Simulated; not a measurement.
# Ag6K2Se4, PBE with spin-orbit coupling: a self-consistent calculation at fixed positions

Program: an electronic-structure code (development build), plane waves with its own PAW datasets. The cell matches entry 8103421 of the Crystallography Open Database, at 1.003 times its volume per atom.

## Input

Lengths are in Å, energies in eV and positions fractional. Keys for the starting density, mixing and convergence are left out.

```yaml
crystal:
  lattice:
    - [0.0, 4.388726, 0.0]
    - [8.313954, -2.194363, 0.0]
    - [3.781813, 0.0, -7.91097]
  atoms:
    - { symbol: Ag, position: [0.68846, 0.37692, 0.55987] }
    - { symbol: Ag, position: [0.31154, 0.62308, 0.44013] }
    - { symbol: K, position: [0.13545, 0.2709, 0.9526] }
    - { symbol: K, position: [0.86455, 0.7291, 0.0474] }
    - { symbol: Ag, position: [0.59465, 0.1893, 0.35129] }
    - { symbol: Ag, position: [0.40535, 0.8107, 0.64871] }
    - { symbol: Se, position: [0.51514, 0.03028, 0.78714] }
    - { symbol: Se, position: [0.48486, 0.96972, 0.21286] }
    - { symbol: Se, position: [0.20383, 0.40766, 0.29386] }
    - { symbol: Se, position: [0.79617, 0.59234, 0.70614] }
    - { symbol: Ag, position: [0.05605, 0.1121, 0.60162] }
    - { symbol: Ag, position: [0.94395, 0.8879, 0.39838] }
kpoints:
  mp_grid: { grid: [4, 3, 3], shift: [0.0, 0.5, 0.0] }
magnetization:
  noncollinear: true
  spin_orbit: true
scf:
  occupations: { method: fermi_dirac }
hamiltonian:
  pseudopotentials: { kind: paw_fr }
  xc: pbe
basis:
  ecutwfc: 420
```

## Result

- Free energy: -70514.9788 eV per cell, -5876.2482 eV per atom (its zero depends on the PAW datasets)
- Energy extrapolated to zero smearing: -70514.9685 eV per cell
- Valence electrons: 196
- k-points at the start of the run: 19
- Spin: spinor wavefunctions, with every site's spin moment under 0.01 μB

Electrons near each atom are the smooth valence density's integral over a sphere (radii in Å: Ag 1.40, K 1.40, Se 1.40). The spheres may overlap, only waves up to 11 Å⁻¹ are summed, and the values aren't ionic charges.

| Atom | Electrons |
|---|---|
| Ag 1 | 18.04 |
| Ag 2 | 18.04 |
| K 3 | 7.81 |
| K 4 | 7.81 |
| Ag 5 | 18.04 |
| Ag 6 | 18.04 |
| Se 7 | 15.04 |
| Se 8 | 15.04 |
| Se 9 | 14.97 |
| Se 10 | 14.97 |
| Ag 11 | 18.06 |
| Ag 12 | 18.06 |

Long-wave Fourier components of the smooth valence density, as its integral over the cell times exp(-iG·r), in electrons:

| h k l | d, Å | Re | Im |
|---|---|---|---|
| 0 0 1 | 7.911 | -68.7 | 0.00 |
| 0 1 0 | 7.501 | 17.1 | 0.00 |
| 0 1 1 | 7.214 | -3.61 | 0.00 |
| 0 1 -1 | 4.551 | 13.8 | 0.00 |
| 0 1 2 | 4.360 | -7.85 | 0.00 |
| 1 0 0 | 4.212 | -18.2 | 0.00 |
| 1 -1 0 | 4.212 | -18.2 | 0.00 |
| 0 2 1 | 4.152 | 20.4 | 0.00 |
| 0 0 2 | 3.955 | -12.5 | 0.00 |
| 1 0 1 | 3.920 | -11.0 | 0.00 |
| 1 -1 -1 | 3.920 | -11.0 | 0.00 |
| 0 2 0 | 3.751 | 5.81 | 0.00 |
| 0 2 2 | 3.607 | -27.7 | 0.00 |
| 1 0 -1 | 3.544 | 15.3 | 0.00 |

This state isn't known to be the ground state.
